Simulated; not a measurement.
# Gd3NIn, B3LYP5: a self-consistent calculation at fixed positions

Program: an electronic-structure code (development build), plane waves with its own PAW datasets. The cell matches entry 1533897 of the Crystallography Open Database, at 0.987 times its volume per atom.

## Input

Lengths are in Å, energies in eV and positions fractional. Keys for the starting density, mixing and convergence are left out.

```yaml
crystal:
  lattice:
    - [4.841, 0.0, 0.0]
    - [0.0, 4.841, 0.0]
    - [0.0, 0.0, 4.841]
  atoms:
    - { symbol: Gd, position: [0.5, 0.5, 0.0], spin: 7.0 }
    - { symbol: Gd, position: [0.0, 0.5, 0.5], spin: 7.0 }
    - { symbol: Gd, position: [0.5, 0.0, 0.5], spin: 7.0 }
    - { symbol: "N", position: [0.5, 0.5, 0.5] }
    - { symbol: In, position: [0.0, 0.0, 0.0] }
kpoints:
  mp_grid: { grid: [4, 4, 4], shift: [0, 0, 0] }
magnetization:
  spin_polarized: true
scf:
  occupations: { method: fermi_dirac, width: 0.0307 }
hamiltonian:
  pseudopotentials: { kind: paw }
  xc: b3lyp5
basis:
  ecutwfc: 420
```

## Result

- Free energy: -34013.9681 eV per cell, -6802.7936 eV per atom (its zero depends on the PAW datasets)
- Energy extrapolated to zero smearing: -34013.9654 eV per cell
- Valence electrons: 72
- k-points at the start of the run: 10
- Spin: collinear
- Total spin moment of the cell: about 21.6 μB

Electrons near each atom are the smooth valence density's integral over a sphere (radii in Å: Gd 1.40, N 1.02, In 1.40). The spheres may overlap, only waves up to 11 Å⁻¹ are summed, and the values aren't ionic charges. The spin moments are the program's own, from other spheres that don't overlap.

| Atom | Electrons | Spin moment, μB |
|---|---|---|
| Gd 1 | 15.78 | 6.97 |
| Gd 2 | 15.78 | 6.97 |
| Gd 3 | 15.78 | 6.97 |
| N 4 | 4.94 | -0.12 |
| In 5 | 11.61 | -0.11 |

Long-wave Fourier components of the smooth valence density, as its integral over the cell times exp(-iG·r), in electrons:

| h k l | d, Å | Re | Im |
|---|---|---|---|
| 0 0 1 | 4.841 | -8.07 | 0.00 |
| 0 1 0 | 4.841 | -8.07 | 0.00 |
| 1 0 0 | 4.841 | -8.07 | 0.00 |
| 0 1 1 | 3.423 | 0.85 | 0.00 |
| 0 1 -1 | 3.423 | 0.85 | 0.00 |
| 1 0 1 | 3.423 | 0.85 | 0.00 |
| 1 0 -1 | 3.423 | 0.85 | 0.00 |
| 1 1 0 | 3.423 | 0.85 | 0.00 |
| 1 -1 0 | 3.423 | 0.85 | 0.00 |
| 1 1 1 | 2.795 | 32.9 | 0.00 |
| 1 1 -1 | 2.795 | 32.9 | 0.00 |
| 1 -1 1 | 2.795 | 32.9 | 0.00 |
| 1 -1 -1 | 2.795 | 32.9 | 0.00 |
| 0 0 2 | 2.421 | 34.1 | 0.00 |

This state isn't known to be the ground state.
